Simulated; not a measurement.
# Se4K4, B3LYP5: a self-consistent calculation at fixed positions

Program: an electronic-structure code (development build), plane waves with its own PAW datasets. The cell is a known structure type with other elements put in, then strained and with its atoms displaced. It was generated, and needn't be a real material.

## Input

Lengths are in Å, energies in eV and positions fractional. Keys for the starting density, mixing and convergence are left out.

```yaml
crystal:
  lattice:
    - [5.49329, -0.021353, -0.013407]
    - [-2.765138, 4.929886, 0.062491]
    - [-0.029256, 0.140569, 11.792915]
  atoms:
    - { symbol: Se, position: [0.329126, 0.643928, 0.637747] }
    - { symbol: Se, position: [0.67757, 0.32897, 0.138977] }
    - { symbol: Se, position: [0.34114, 0.674191, 0.868442] }
    - { symbol: Se, position: [0.663018, 0.325047, 0.368431] }
    - { symbol: K, position: [0.339339, 0.665497, 0.25034] }
    - { symbol: K, position: [0.663892, 0.320173, 0.750252] }
    - { symbol: K, position: [0.993699, 0.006839, 0.001226] }
    - { symbol: K, position: [0.999318, 0.991279, 0.498279] }
kpoints:
  mp_grid: { grid: [2, 2, 1], shift: [0, 0, 0] }
magnetization:
  spin_polarized: false
scf:
  occupations: { method: fermi_dirac, width: 0.1171 }
hamiltonian:
  pseudopotentials: { kind: paw }
  xc: b3lyp5
basis:
  ecutwfc: 420
```

## Result

The hybrid ran on the mesh above. Its free energy and density were then corrected to a 4×4×2 mesh, by adding the change that a BLYP run showed between the two meshes.

- Free energy: -28077.7883 eV per cell, -3509.7235 eV per atom (its zero depends on the PAW datasets)
- Valence electrons: 100
- k-points at the start of the run: 4
- Spin: not polarised

Electrons near each atom are the smooth valence density's integral over a sphere (radii in Å: Se 1.40, K 1.40). The spheres may overlap, only waves up to 11 Å⁻¹ are summed, and the values aren't ionic charges.

| Atom | Electrons |
|---|---|
| Se 1 | 14.83 |
| Se 2 | 14.83 |
| Se 3 | 14.83 |
| Se 4 | 14.83 |
| K 5 | 7.80 |
| K 6 | 7.80 |
| K 7 | 7.81 |
| K 8 | 7.80 |

Long-wave Fourier components of the smooth valence density, as its integral over the cell times exp(-iG·r), in electrons:

| h k l | d, Å | Re | Im |
|---|---|---|---|
| 0 0 1 | 11.790 | -0.10 | -0.23 |
| 0 0 2 | 5.895 | -7.19 | 0.41 |
| 0 1 0 | 4.918 | -20.3 | -1.52 |
| 1 -1 0 | 4.811 | -20.7 | 2.23 |
| 1 0 0 | 4.781 | -20.5 | 0.82 |
| 0 1 1 | 4.577 | -21.7 | 0.02 |
| 0 1 -1 | 4.502 | 24.1 | 2.13 |
| 1 -1 -1 | 4.479 | 21.8 | 0.03 |
| 1 0 1 | 4.441 | 23.6 | -0.34 |
| 1 -1 1 | 4.431 | -24.4 | 2.88 |
| 1 0 -1 | 4.419 | -23.2 | 0.80 |
| 0 0 3 | 3.930 | -0.14 | -0.09 |
| 0 1 2 | 3.820 | 19.8 | 2.83 |
| 1 -1 -2 | 3.756 | 20.0 | 0.48 |

This state isn't known to be the ground state.
